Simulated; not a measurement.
# Au, a composed functional: a self-consistent calculation at fixed positions

Program: an electronic-structure code (development build), plane waves with its own PAW datasets. The cell matches entry 9013041 of the Crystallography Open Database, at 1.000 times its volume per atom.

## Input

Lengths are in Å, energies in eV and positions fractional. Keys for the starting density, mixing and convergence are left out.

```yaml
crystal:
  lattice:
    - [0.0, 2.06251278, 2.06251278]
    - [2.06251278, 0.0, 2.06251278]
    - [2.06251278, 2.06251278, 0.0]
  atoms:
    - { symbol: Au, position: [0.0, 0.0, 0.0] }
kpoints:
  mp_grid: { grid: [7, 7, 7], shift: [0.0, 0.0, 0.0] }
magnetization:
  spin_polarized: false
scf:
  occupations: { method: tetrahedron }
  lower_state_search: "off"
hamiltonian:
  pseudopotentials: { kind: paw }
  xc: { exchange: { rpbe: 0.86, slater: 0.14 }, correlation: lda }
basis:
  ecutwfc: 420
```

## Result

- Free energy: -13201.4330 eV per cell, -13201.4330 eV per atom (its zero depends on the PAW datasets)
- Valence electrons: 19
- k-points at the start of the run: 20
- Spin: not polarised

Electrons near each atom are the smooth valence density's integral over a sphere (radii in Å: Au 1.40). The spheres may overlap, only waves up to 11 Å⁻¹ are summed, and the values aren't ionic charges.

| Atom | Electrons |
|---|---|
| Au 1 | 17.87 |

Long-wave Fourier components of the smooth valence density, as its integral over the cell times exp(-iG·r), in electrons:

| h k l | d, Å | Re | Im |
|---|---|---|---|
| 0 0 1 | 2.382 | 9.17 | 0.00 |
| 0 1 0 | 2.382 | 9.17 | 0.00 |
| 1 0 0 | 2.382 | 9.17 | 0.00 |
| 1 1 1 | 2.382 | 9.17 | 0.00 |
| 0 1 1 | 2.062 | 7.46 | 0.00 |
| 1 0 1 | 2.062 | 7.46 | 0.00 |
| 1 1 0 | 2.062 | 7.46 | 0.00 |
| 0 1 -1 | 1.458 | 3.50 | 0.00 |
| 1 0 -1 | 1.458 | 3.50 | 0.00 |
| 1 1 2 | 1.458 | 3.50 | 0.00 |
| 1 -1 0 | 1.458 | 3.50 | 0.00 |
| 1 2 1 | 1.458 | 3.50 | 0.00 |
| 2 1 1 | 1.458 | 3.50 | 0.00 |
| 0 1 2 | 1.244 | 1.99 | 0.00 |

This state isn't known to be the ground state.
